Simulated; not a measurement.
# Sr4H8, PBE: a self-consistent calculation at fixed positions

Program: an electronic-structure code (development build), plane waves with its own PAW datasets. The cell is a slab in vacuum. It was generated, and needn't be a real material.

## Input

Lengths are in Å, energies in eV and positions fractional. Keys for the starting density, mixing and convergence are left out.

```yaml
crystal:
  lattice:
    - [3.792897, 0.0, 0.0]
    - [-0.002343, -6.322049, 0.0]
    - [0.0, 0.0, 17.94819]
  atoms:
    - { symbol: Sr, position: [0.256896, 0.277032, 0.33006] }
    - { symbol: Sr, position: [0.804311, 0.223364, 0.119706] }
    - { symbol: Sr, position: [0.254633, 0.762222, 0.210249] }
    - { symbol: Sr, position: [0.757824, 0.758057, 0.025718] }
    - { symbol: H, position: [0.216057, 0.630949, 0.355527] }
    - { symbol: H, position: [0.690237, 0.890866, 0.165407] }
    - { symbol: H, position: [0.261483, 0.112089, 0.179643] }
    - { symbol: H, position: [0.799702, 0.427203, 0.388219] }
    - { symbol: H, position: [0.260407, 0.969285, 0.022276] }
    - { symbol: H, position: [0.673745, 0.51518, 0.223046] }
    - { symbol: H, position: [0.203203, 0.478571, 0.104861] }
    - { symbol: H, position: [0.738607, 0.034871, 0.295063] }
kpoints:
  mp_grid: { grid: [5, 3, 1], shift: [0.0, 0.0, 0.0] }
magnetization:
  spin_polarized: false
scf:
  occupations: { method: fermi_dirac }
  lower_state_search: "off"
hamiltonian:
  pseudopotentials: { kind: paw }
  xc: pbe
basis:
  ecutwfc: 420
```

## Result

- Free energy: -14304.1419 eV per cell, -1192.0118 eV per atom (its zero depends on the PAW datasets)
- Energy extrapolated to zero smearing: -14304.0595 eV per cell
- Valence electrons: 48
- k-points at the start of the run: 8
- Spin: not polarised

Electrons near each atom are the smooth valence density's integral over a sphere (radii in Å: Sr 1.40, H 0.66). The spheres may overlap, only waves up to 11 Å⁻¹ are summed, and the values aren't ionic charges.

| Atom | Electrons |
|---|---|
| Sr 1 | 8.04 |
| Sr 2 | 8.11 |
| Sr 3 | 8.13 |
| Sr 4 | 8.02 |
| H 5 | 0.56 |
| H 6 | 0.69 |
| H 7 | 0.68 |
| H 8 | 0.59 |
| H 9 | 0.64 |
| H 10 | 0.63 |
| H 11 | 0.63 |
| H 12 | 0.61 |

Long-wave Fourier components of the smooth valence density, as the integral over the cell of the density times exp(-iG·r), in electrons:

| h k l | d, Å | Re | Im |
|---|---|---|---|
| 0 0 1 | 17.948 | 15.4 | -32.1 |
| 0 0 2 | 8.974 | -5.47 | -9.20 |
| 0 1 0 | 6.322 | 0.84 | 0.39 |
| 0 0 3 | 5.983 | 4.51 | -4.33 |
| 0 1 1 | 5.963 | 0.81 | 7.41 |
| 0 1 -1 | 5.963 | 6.77 | 7.67 |
| 0 1 2 | 5.168 | 5.01 | -0.09 |
| 0 1 -2 | 5.168 | -4.06 | 7.94 |
| 0 0 4 | 4.487 | -1.95 | -4.92 |
| 0 1 3 | 4.345 | -7.92 | 0.12 |
| 0 1 -3 | 4.345 | 4.07 | -1.40 |
| 1 0 0 | 3.793 | 1.58 | -0.48 |
| 1 0 1 | 3.711 | -3.72 | 8.25 |
| 1 0 -1 | 3.711 | 6.39 | 9.49 |

This state isn't known to be the ground state.
